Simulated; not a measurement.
# Sr8Al4, r2SCAN: a self-consistent calculation at fixed positions

Program: an electronic-structure code (development build), plane waves with its own PAW datasets. The cell is a known structure type with other elements put in, then strained and with its atoms displaced. It was generated, and needn't be a real material.

## Input

Lengths are in Å, energies in eV and positions fractional. Keys for the starting density, mixing and convergence are left out.

```yaml
crystal:
  lattice:
    - [8.180349, 0.035422, 0.065126]
    - [0.022612, 5.186648, -0.038115]
    - [0.07819, -0.071683, 9.777357]
  atoms:
    - { symbol: Sr, position: [0.853292, 0.265568, 0.071021] }
    - { symbol: Sr, position: [0.656425, 0.741133, 0.566571] }
    - { symbol: Sr, position: [0.338513, 0.258142, 0.43568] }
    - { symbol: Sr, position: [0.17646, 0.742517, 0.933773] }
    - { symbol: Sr, position: [0.97608, 0.224693, 0.682133] }
    - { symbol: Sr, position: [0.49551, 0.757064, 0.192512] }
    - { symbol: Sr, position: [0.476095, 0.230663, 0.81522] }
    - { symbol: Sr, position: [0.015741, 0.789812, 0.324854] }
    - { symbol: Al, position: [0.248264, 0.256437, 0.117435] }
    - { symbol: Al, position: [0.268835, 0.767979, 0.599581] }
    - { symbol: Al, position: [0.735805, 0.231119, 0.387108] }
    - { symbol: Al, position: [0.734888, 0.785673, 0.919733] }
kpoints:
  mp_grid: { grid: [3, 4, 2], shift: [0.5, 0.0, 0.5] }
magnetization:
  spin_polarized: false
scf:
  occupations: { method: methfessel_paxton, width: 0.0228 }
  lower_state_search: "off"
hamiltonian:
  pseudopotentials: { kind: paw }
  xc: r2scan
basis:
  ecutwfc: 500
```

## Result

- Free energy: -30602.7556 eV per cell, -2550.2296 eV per atom (its zero depends on the PAW datasets)
- Energy extrapolated to zero smearing: -30602.7551 eV per cell
- Valence electrons: 92
- k-points at the start of the run: 12
- Spin: not polarised

Electrons near each atom are the smooth valence density's integral over a sphere (radii in Å: Sr 1.40, Al 1.40). The spheres may overlap, only waves up to 11 Å⁻¹ are summed, and the values aren't ionic charges.

| Atom | Electrons |
|---|---|
| Sr 1 | 8.08 |
| Sr 2 | 8.08 |
| Sr 3 | 8.11 |
| Sr 4 | 8.06 |
| Sr 5 | 7.99 |
| Sr 6 | 8.02 |
| Sr 7 | 8.01 |
| Sr 8 | 8.01 |
| Al 9 | 1.94 |
| Al 10 | 1.95 |
| Al 11 | 1.93 |
| Al 12 | 1.89 |

Long-wave Fourier components of the smooth valence density, as its integral over the cell times exp(-iG·r), in electrons:

| h k l | d, Å | Re | Im |
|---|---|---|---|
| 0 0 1 | 9.776 | -1.08 | -0.83 |
| 1 0 0 | 8.179 | -1.10 | -2.15 |
| 1 0 1 | 6.323 | 2.49 | -1.51 |
| 1 0 -1 | 6.224 | 3.37 | -0.30 |
| 0 1 0 | 5.186 | 3.18 | -0.08 |
| 0 0 2 | 4.888 | 1.83 | 0.26 |
| 0 1 -1 | 4.610 | -10.5 | -0.58 |
| 0 1 1 | 4.553 | 8.47 | 0.04 |
| 1 1 0 | 4.398 | 2.22 | -1.53 |
| 1 -1 0 | 4.362 | 0.47 | 1.64 |
| 1 0 2 | 4.226 | 13.1 | -0.72 |
| 1 0 -2 | 4.166 | -11.6 | 0.87 |
| 2 0 0 | 4.090 | 8.08 | 3.44 |
| 1 1 -1 | 4.016 | 12.1 | 0.53 |

This state isn't known to be the ground state.
